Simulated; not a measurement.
# SiHfRh, r2SCAN0: a self-consistent calculation at fixed positions

Program: an electronic-structure code (development build), plane waves with its own PAW datasets. The cell is a known structure type with other elements put in, at an estimated volume. It was generated, and needn't be a real material.

## Input

Lengths are in Å, energies in eV and positions fractional. Keys for the starting density, mixing and convergence are left out.

```yaml
crystal:
  lattice:
    - [0.0, 2.95006505, 2.95006505]
    - [2.95006505, 0.0, 2.95006505]
    - [2.95006505, 2.95006505, 0.0]
  atoms:
    - { symbol: Si, position: [0.5, 0.5, 0.5] }
    - { symbol: Hf, position: [0.0, 0.0, 0.0] }
    - { symbol: Rh, position: [0.25, 0.25, 0.25], spin: 1.0 }
kpoints:
  mp_grid: { grid: [5, 5, 5], shift: [0, 0, 0] }
magnetization:
  spin_polarized: true
scf:
  occupations: { method: gaussian, width: 0.0925 }
hamiltonian:
  pseudopotentials: { kind: paw }
  xc: r2scan0
basis:
  ecutwfc: 500
```

## Result

- Free energy: -22783.8273 eV per cell, -7594.6091 eV per atom (its zero depends on the PAW datasets)
- Energy extrapolated to zero smearing: -22783.8261 eV per cell
- Valence electrons: 47
- k-points at the start of the run: 10
- Spin: collinear
- Total spin moment of the cell: about -0.2 μB

Electrons near each atom are the smooth valence density's integral over a sphere (radii in Å: Si 1.40, Hf 1.40, Rh 1.40). The spheres may overlap, only waves up to 11 Å⁻¹ are summed, and the values aren't ionic charges. The spin moments are the program's own, from other spheres that don't overlap.

| Atom | Electrons | Spin moment, μB |
|---|---|---|
| Si 1 | 3.56 | -0.04 |
| Hf 2 | 24.14 | -0.06 |
| Rh 3 | 16.95 | -0.04 |

Long-wave Fourier components of the smooth valence density, as the integral over the cell of the density times exp(-iG·r), in electrons:

| h k l | d, Å | Re | Im |
|---|---|---|---|
| 0 1 0 | 3.406 | 17.2 | -11.9 |
| 1 0 0 | 3.406 | 17.2 | -11.9 |
| 0 0 1 | 3.406 | 17.2 | -11.9 |
| 1 1 1 | 3.406 | 17.2 | 11.9 |
| 0 1 1 | 2.950 | 7.54 | 0.00 |
| 1 0 1 | 2.950 | 7.54 | 0.00 |
| 1 1 0 | 2.950 | 7.54 | 0.00 |
| 0 1 -1 | 2.086 | 19.8 | 0.00 |
| 1 0 -1 | 2.086 | 19.8 | 0.00 |
| 1 1 2 | 2.086 | 19.8 | 0.00 |
| 1 2 1 | 2.086 | 19.8 | 0.00 |
| 1 -1 0 | 2.086 | 19.8 | 0.00 |
| 2 1 1 | 2.086 | 19.8 | 0.00 |
| 0 1 2 | 1.779 | 10.6 | 5.31 |

This state isn't known to be the ground state.
